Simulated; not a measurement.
# Br2NC5H3, r2SCAN: a self-consistent calculation at fixed positions

Program: an electronic-structure code (development build), plane waves with its own PAW datasets. The cell is a known structure type with other elements put in, then strained and with its atoms displaced. It was generated, and needn't be a real material.

## Input

Lengths are in Å, energies in eV and positions fractional. Keys for the starting density, mixing and convergence are left out.

```yaml
crystal:
  lattice:
    - [-3.34489, 0.09146, 2.98237]
    - [3.299409, -0.074432, 2.932426]
    - [-0.23012, 8.187077, 2.980774]
  atoms:
    - { symbol: Br, position: [0.007765, 0.054963, 0.659036] }
    - { symbol: Br, position: [0.702528, 0.693411, 0.346062] }
    - { symbol: "N", position: [0.777402, 0.793976, 0.008911] }
    - { symbol: C, position: [0.722961, 0.704088, 0.864957] }
    - { symbol: C, position: [0.608792, 0.633606, 0.11256] }
    - { symbol: C, position: [0.530121, 0.535531, 0.852826] }
    - { symbol: C, position: [0.384739, 0.393868, 0.158254] }
    - { symbol: H, position: [0.473047, 0.4641, 0.755816] }
    - { symbol: H, position: [0.243844, 0.224851, 0.255713] }
    - { symbol: C, position: [0.334436, 0.327593, 0.999983] }
    - { symbol: H, position: [0.176479, 0.154635, 0.995084] }
kpoints:
  mp_grid: { grid: [4, 4, 3], shift: [0.0, 0.5, 0.0] }
magnetization:
  spin_polarized: false
scf:
  occupations: { method: fermi_dirac, width: 0.0276 }
  lower_state_search: "off"
hamiltonian:
  pseudopotentials: { kind: paw }
  xc: r2scan
basis:
  ecutwfc: 500
```

## Result

- Free energy: -7269.1358 eV per cell, -660.8305 eV per atom (its zero depends on the PAW datasets)
- Energy extrapolated to zero smearing: -7269.1358 eV per cell
- Valence electrons: 42
- k-points at the start of the run: 24
- Spin: not polarised

Electrons near each atom are the smooth valence density's integral over a sphere (radii in Å: Br 1.40, N 1.02, C 1.06, H 0.66). The spheres may overlap, only waves up to 11 Å⁻¹ are summed, and the values aren't ionic charges.

| Atom | Electrons |
|---|---|
| Br 1 | 6.03 |
| Br 2 | 6.06 |
| N 3 | 5.88 |
| C 4 | 4.91 |
| C 5 | 5.61 |
| C 6 | 5.38 |
| C 7 | 4.75 |
| H 8 | 0.91 |
| H 9 | 0.94 |
| C 10 | 4.51 |
| H 11 | 1.00 |

Long-wave Fourier components of the smooth valence density, as its integral over the cell times exp(-iG·r), in electrons:

| h k l | d, Å | Re | Im |
|---|---|---|---|
| 0 0 1 | 8.171 | 11.7 | 0.03 |
| 1 0 1 | 4.334 | -6.99 | 5.65 |
| 0 1 0 | 4.265 | -5.92 | 6.23 |
| 1 0 0 | 4.252 | -6.05 | 7.30 |
| 0 1 1 | 4.203 | -4.76 | 6.04 |
| 0 0 2 | 4.085 | 0.86 | 0.07 |
| 1 0 2 | 3.511 | -5.64 | -2.80 |
| 0 1 -1 | 3.465 | -6.51 | -1.42 |
| 1 0 -1 | 3.384 | -5.87 | -2.40 |
| 0 1 2 | 3.367 | -4.98 | -2.63 |
| 1 -1 0 | 3.319 | 24.6 | 1.15 |
| 1 -1 1 | 3.130 | 9.04 | -0.02 |
| 1 -1 -1 | 3.022 | 9.68 | 0.09 |
| 1 1 1 | 2.957 | -2.88 | 7.87 |

This state isn't known to be the ground state.
